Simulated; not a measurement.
# Mo4B2, PBE: a self-consistent calculation at fixed positions

Program: an electronic-structure code (development build), plane waves with its own PAW datasets. The cell matches entry 1511240 of the Crystallography Open Database, at 1.010 times its volume per atom.

## Input

Lengths are in Å, energies in eV and positions fractional. Keys for the starting density, mixing and convergence are left out.

```yaml
crystal:
  lattice:
    - [-2.782519, 2.782519, 2.377205]
    - [2.782519, -2.782519, 2.377205]
    - [2.782519, 2.782519, -2.377205]
  atoms:
    - { symbol: Mo, position: [0.6697, 0.1697, 0.8394] }
    - { symbol: Mo, position: [0.1697, 0.3303, 0.5] }
    - { symbol: Mo, position: [0.3303, 0.8303, 0.1606] }
    - { symbol: Mo, position: [0.8303, 0.6697, 0.5] }
    - { symbol: B, position: [0.25, 0.25, 0.0] }
    - { symbol: B, position: [0.75, 0.75, 0.0] }
kpoints:
  mp_grid: { grid: [5, 5, 5], shift: [0.0, 0.0, 0.0] }
magnetization:
  spin_polarized: false
scf:
  occupations: { method: fermi_dirac }
  lower_state_search: "off"
hamiltonian:
  pseudopotentials: { kind: paw }
  xc: pbe
basis:
  ecutwfc: 420
```

## Result

- Free energy: -20137.9413 eV per cell, -3356.3235 eV per atom (its zero depends on the PAW datasets)
- Energy extrapolated to zero smearing: -20137.8788 eV per cell
- Valence electrons: 62
- k-points at the start of the run: 18
- Spin: not polarised

Electrons near each atom are the smooth valence density's integral over a sphere (radii in Å: Mo 1.40, B 1.15). The spheres may overlap, only waves up to 11 Å⁻¹ are summed, and the values aren't ionic charges.

| Atom | Electrons |
|---|---|
| Mo 1 | 12.94 |
| Mo 2 | 12.94 |
| Mo 3 | 12.94 |
| Mo 4 | 12.94 |
| B 5 | 3.02 |
| B 6 | 3.02 |

Long-wave Fourier components of the smooth valence density, as its integral over the cell times exp(-iG·r), in electrons:

| h k l | d, Å | Re | Im |
|---|---|---|---|
| 0 0 1 | 3.935 | -5.33 | 0.00 |
| 1 -1 0 | 3.935 | -5.33 | 0.00 |
| 1 -1 1 | 2.783 | -12.7 | 0.00 |
| 1 -1 -1 | 2.783 | -12.7 | 0.00 |
| 1 1 -1 | 2.377 | 21.2 | 0.00 |
| 0 1 1 | 2.205 | 15.1 | 0.00 |
| 0 1 -2 | 2.205 | -15.1 | 0.00 |
| 1 0 1 | 2.205 | -15.1 | 0.00 |
| 1 0 -2 | 2.205 | 15.1 | 0.00 |
| 1 -2 0 | 2.205 | -15.1 | 0.00 |
| 1 -2 1 | 2.205 | 15.1 | 0.00 |
| 2 -1 0 | 2.205 | 15.1 | 0.00 |
| 2 -1 -1 | 2.205 | -15.1 | 0.00 |
| 0 2 -1 | 2.035 | -5.29 | 0.00 |

This state isn't known to be the ground state.
